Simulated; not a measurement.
# Al6Y6Ge4Ni2, PBE +U: a self-consistent calculation at fixed positions

Program: an electronic-structure code (development build), plane waves with its own PAW datasets. The cell is a slab in vacuum. It was generated, and needn't be a real material.

## Input

Lengths are in Å, energies in eV and positions fractional. Keys for the starting density, mixing and convergence are left out.

```yaml
crystal:
  lattice:
    - [4.169949, 0.0, 0.0]
    - [0.042428, -6.982494, 0.0]
    - [0.0, 0.0, 28.76596892]
  atoms:
    - { symbol: Al, position: [0.490872, 0.070998, 0.41510833] }
    - { symbol: Al, position: [0.484285, 0.543772, 0.62564549] }
    - { symbol: Al, position: [0.498289, 0.090535, 0.31769695] }
    - { symbol: Al, position: [0.504062, 0.585078, 0.52888273] }
    - { symbol: Al, position: [0.500743, 0.406712, 0.37099519] }
    - { symbol: Al, position: [0.510786, 0.921684, 0.57930742] }
    - { symbol: "Y", position: [0.024661, 0.873797, 0.48922124] }
    - { symbol: "Y", position: [0.028619, 0.398379, 0.70451195] }
    - { symbol: "Y", position: [0.998881, 0.386896, 0.4485708] }
    - { symbol: "Y", position: [0.006184, 0.863649, 0.65499662] }
    - { symbol: "Y", position: [0.992436, 0.7788, 0.3636526] }
    - { symbol: "Y", position: [0.005366, 0.28721, 0.57580446] }
    - { symbol: Ge, position: [0.52628, 0.692876, 0.4340009] }
    - { symbol: Ge, position: [0.510025, 0.185116, 0.64493144] }
    - { symbol: Ge, position: [0.494421, 0.689932, 0.29548805] }
    - { symbol: Ge, position: [0.480493, 0.188114, 0.50026165] }
    - { symbol: Ni, position: [0.96288, 0.202476, 0.36543839], spin: 2.0 }
    - { symbol: Ni, position: [0.999592, 0.680723, 0.57216336], spin: 2.0 }
kpoints:
  mp_grid: { grid: [4, 3, 1], shift: [0.0, 0.0, 0.0] }
magnetization:
  spin_polarized: true
scf:
  occupations: { method: fermi_dirac, width: 0.0215 }
hamiltonian:
  pseudopotentials: { kind: paw }
  xc: pbe
  hubbard:
    sites: [{ species: Ni, l: d, u_eff: 2.96 }]
    projectors: all-electron-ortho-atomic
efield:
  axis: 3
  dipole_correction: true
basis:
  ecutwfc: 420
```

## Result

- Free energy: -55180.0027 eV per cell, -3065.5557 eV per atom (its zero depends on the PAW datasets)
- Energy extrapolated to zero smearing: -55179.9969 eV per cell
- Valence electrons: 176
- k-points at the start of the run: 7
- Spin: collinear
- Total spin moment of the cell: about 0.4 μB

Electrons near each atom are the smooth valence density's integral over a sphere (radii in Å: Al 1.40, Y 1.40, Ge 1.40, Ni 1.38). The spheres may overlap, only waves up to 11 Å⁻¹ are summed, and the values aren't ionic charges. The spin moments are the program's own, from other spheres that don't overlap.

| Atom | Electrons | Spin moment, μB |
|---|---|---|
| Al 1 | 2.19 | 0.00 |
| Al 2 | 2.13 | 0.00 |
| Al 3 | 1.90 | -0.01 |
| Al 4 | 2.15 | 0.01 |
| Al 5 | 2.17 | 0.00 |
| Al 6 | 2.10 | 0.01 |
| Y 7 | 8.95 | 0.00 |
| Y 8 | 8.77 | 0.10 |
| Y 9 | 8.98 | 0.00 |
| Y 10 | 8.89 | 0.07 |
| Y 11 | 8.89 | -0.01 |
| Y 12 | 8.95 | 0.01 |
| Ge 13 | 13.13 | 0.00 |
| Ge 14 | 13.08 | 0.00 |
| Ge 15 | 12.62 | -0.03 |
| Ge 16 | 13.08 | 0.00 |
| Ni 17 | 17.72 | -0.01 |
| Ni 18 | 17.80 | 0.11 |

Long-wave Fourier components of the smooth valence density, as its integral over the cell times exp(-iG·r), in electrons:

| h k l | d, Å | Re | Im |
|---|---|---|---|
| 0 0 1 | 28.766 | -128 | -3.81 |
| 0 0 2 | 14.383 | 31.2 | 3.09 |
| 0 0 3 | 9.589 | 28.3 | 0.79 |
| 0 0 4 | 7.191 | -23.8 | -2.47 |
| 0 1 0 | 6.982 | -3.93 | 1.07 |
| 0 1 1 | 6.785 | 12.9 | -0.98 |
| 0 1 -1 | 6.785 | -11.3 | 1.46 |
| 0 1 2 | 6.281 | -1.73 | 0.37 |
| 0 1 -2 | 6.281 | 5.55 | -0.97 |
| 0 0 5 | 5.753 | -3.05 | 0.33 |
| 0 1 3 | 5.644 | -10.8 | -4.91 |
| 0 1 -3 | 5.644 | 17.0 | -4.38 |
| 0 1 4 | 5.010 | 7.13 | 9.70 |
| 0 1 -4 | 5.010 | -21.4 | 5.93 |

This state isn't known to be the ground state.
